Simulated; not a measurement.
# Ca4O6Li2H2, a composed functional: a self-consistent calculation at fixed positions

Program: an electronic-structure code (development build), plane waves with its own PAW datasets. The cell is a known structure type with other elements put in, at an estimated volume. It was generated, and needn't be a real material.

## Input

Lengths are in Å, energies in eV and positions fractional. Keys for the starting density, mixing and convergence are left out.

```yaml
crystal:
  lattice:
    - [6.918325, 0.0, 0.0]
    - [0.0, 6.918325, 0.0]
    - [0.0, 0.0, 3.803882]
  atoms:
    - { symbol: Ca, position: [0.18142, 0.68142, 0.5] }
    - { symbol: Ca, position: [0.31858, 0.18142, 0.5] }
    - { symbol: Ca, position: [0.81858, 0.31858, 0.5] }
    - { symbol: Ca, position: [0.68142, 0.81858, 0.5] }
    - { symbol: O, position: [0.63735, 0.13735, 0.0] }
    - { symbol: O, position: [0.86265, 0.63735, 0.0] }
    - { symbol: O, position: [0.36265, 0.86265, 0.0] }
    - { symbol: O, position: [0.13735, 0.36265, 0.0] }
    - { symbol: O, position: [0.0, 0.5, 0.0] }
    - { symbol: O, position: [0.5, 0.0, 0.0] }
    - { symbol: Li, position: [0.0, 0.0, 0.0] }
    - { symbol: Li, position: [0.5, 0.5, 0.0] }
    - { symbol: H, position: [0.0, 0.0, 0.5] }
    - { symbol: H, position: [0.5, 0.5, 0.5] }
kpoints:
  mp_grid: { grid: [3, 3, 5], shift: [0.5, 0.5, 0.5] }
magnetization:
  spin_polarized: false
scf:
  occupations: { method: fermi_dirac }
  lower_state_search: "off"
hamiltonian:
  pseudopotentials: { kind: paw }
  xc: { exchange: rpbe, correlation: none }
basis:
  ecutwfc: 420
```

## Result

- Free energy: -10990.6013 eV per cell, -785.0429 eV per atom (its zero depends on the PAW datasets)
- Energy extrapolated to zero smearing: -10990.5835 eV per cell
- Valence electrons: 84
- k-points at the start of the run: 9
- Spin: not polarised

Electrons near each atom are the smooth valence density's integral over a sphere (radii in Å: Ca 1.40, O 0.95, Li 1.40, H 0.66). The spheres may overlap, only waves up to 11 Å⁻¹ are summed, and the values aren't ionic charges.

| Atom | Electrons |
|---|---|
| Ca 1 | 8.43 |
| Ca 2 | 8.43 |
| Ca 3 | 8.43 |
| Ca 4 | 8.43 |
| O 5 | 5.86 |
| O 6 | 5.86 |
| O 7 | 5.86 |
| O 8 | 5.86 |
| O 9 | 6.30 |
| O 10 | 6.30 |
| Li 11 | 2.70 |
| Li 12 | 2.70 |
| H 13 | 0.69 |
| H 14 | 0.69 |

Long-wave Fourier components of the smooth valence density, as its integral over the cell times exp(-iG·r), in electrons:

| h k l | d, Å | Re | Im |
|---|---|---|---|
| 1 1 0 | 4.892 | -18.4 | 0.00 |
| 1 -1 0 | 4.892 | -18.4 | 0.00 |
| 0 0 1 | 3.804 | 6.07 | 0.00 |
| 0 2 0 | 3.459 | -4.52 | 0.00 |
| 2 0 0 | 3.459 | -4.52 | 0.00 |
| 1 2 0 | 3.094 | -2.20 | 0.00 |
| 1 -2 0 | 3.094 | 2.20 | 0.00 |
| 2 1 0 | 3.094 | 2.20 | 0.00 |
| 2 -1 0 | 3.094 | -2.20 | 0.00 |
| 1 1 1 | 3.003 | -10.2 | 0.00 |
| 1 1 -1 | 3.003 | -10.2 | 0.00 |
| 1 -1 1 | 3.003 | -10.2 | 0.00 |
| 1 -1 -1 | 3.003 | -10.2 | 0.00 |
| 0 2 1 | 2.559 | 19.7 | 0.00 |

This state isn't known to be the ground state.
